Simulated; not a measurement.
# Ag9AuLu2, revPBE: a self-consistent calculation at fixed positions

Program: an electronic-structure code (development build), plane waves with its own PAW datasets. The cell is a crystal's, with a point defect. It was generated, and needn't be a real material.

## Input

Lengths are in Å, energies in eV and positions fractional. Keys for the starting density, mixing and convergence are left out.

```yaml
crystal:
  lattice:
    - [5.698959, -0.06501, 0.150971]
    - [-2.90578, 4.79539, -0.033609]
    - [0.249367, 0.079871, 9.476897]
  atoms:
    - { symbol: Ag, position: [0.316095, 0.653943, 0.666883] }
    - { symbol: Ag, position: [0.71907, 0.346781, 0.135837] }
    - { symbol: Ag, position: [0.101016, 0.806008, 0.979834] }
    - { symbol: Ag, position: [0.323502, 0.118105, 0.43979] }
    - { symbol: Ag, position: [0.145266, 0.324578, 0.971079] }
    - { symbol: Au, position: [0.819647, 0.16213, 0.45919] }
    - { symbol: Ag, position: [0.653645, 0.82537, 0.926318] }
    - { symbol: Ag, position: [0.811138, 0.646518, 0.43067] }
    - { symbol: Ag, position: [0.960253, 0.962149, 0.207101] }
    - { symbol: Ag, position: [0.984129, 0.012366, 0.703586] }
    - { symbol: Lu, position: [0.351214, 0.702455, 0.243005] }
    - { symbol: Lu, position: [0.6372, 0.294654, 0.762864] }
kpoints:
  mp_grid: { grid: [4, 4, 2], shift: [0.5, 0.5, 0.0] }
magnetization:
  spin_polarized: false
scf:
  occupations: { method: gaussian, width: 0.032 }
  lower_state_search: "off"
hamiltonian:
  pseudopotentials: { kind: paw }
  xc: revpbe
basis:
  ecutwfc: 420
```

## Result

- Free energy: -111008.6927 eV per cell, -9250.7244 eV per atom (its zero depends on the PAW datasets)
- Energy extrapolated to zero smearing: -111008.6900 eV per cell
- Valence electrons: 240
- k-points at the start of the run: 16
- Spin: not polarised

Electrons near each atom are the smooth valence density's integral over a sphere (radii in Å: Ag 1.40, Au 1.40, Lu 1.40). The spheres may overlap, only waves up to 11 Å⁻¹ are summed, and the values aren't ionic charges.

| Atom | Electrons |
|---|---|
| Ag 1 | 17.87 |
| Ag 2 | 17.96 |
| Ag 3 | 18.16 |
| Ag 4 | 18.07 |
| Ag 5 | 18.10 |
| Au 6 | 17.81 |
| Ag 7 | 18.15 |
| Ag 8 | 18.12 |
| Ag 9 | 18.19 |
| Ag 10 | 18.08 |
| Lu 11 | 22.64 |
| Lu 12 | 22.60 |

Long-wave Fourier components of the smooth valence density, as its integral over the cell times exp(-iG·r), in electrons:

| h k l | d, Å | Re | Im |
|---|---|---|---|
| 0 0 1 | 9.466 | 6.78 | -3.37 |
| 1 -1 0 | 4.938 | 2.34 | 1.62 |
| 1 0 0 | 4.835 | 14.9 | 11.3 |
| 0 1 0 | 4.761 | 17.2 | 6.11 |
| 0 0 2 | 4.733 | -3.12 | 8.09 |
| 1 -1 1 | 4.445 | -2.95 | 12.6 |
| 1 0 1 | 4.404 | 4.36 | -11.1 |
| 1 -1 -1 | 4.314 | 4.73 | 6.91 |
| 0 1 1 | 4.285 | 7.81 | 9.87 |
| 0 1 -1 | 4.223 | -22.7 | 9.76 |
| 1 0 -1 | 4.214 | 11.4 | 1.27 |
| 1 -1 2 | 3.481 | 16.9 | 3.50 |
| 1 0 2 | 3.478 | 11.7 | -6.38 |
| 0 1 2 | 3.388 | 1.68 | 0.64 |

This state isn't known to be the ground state.
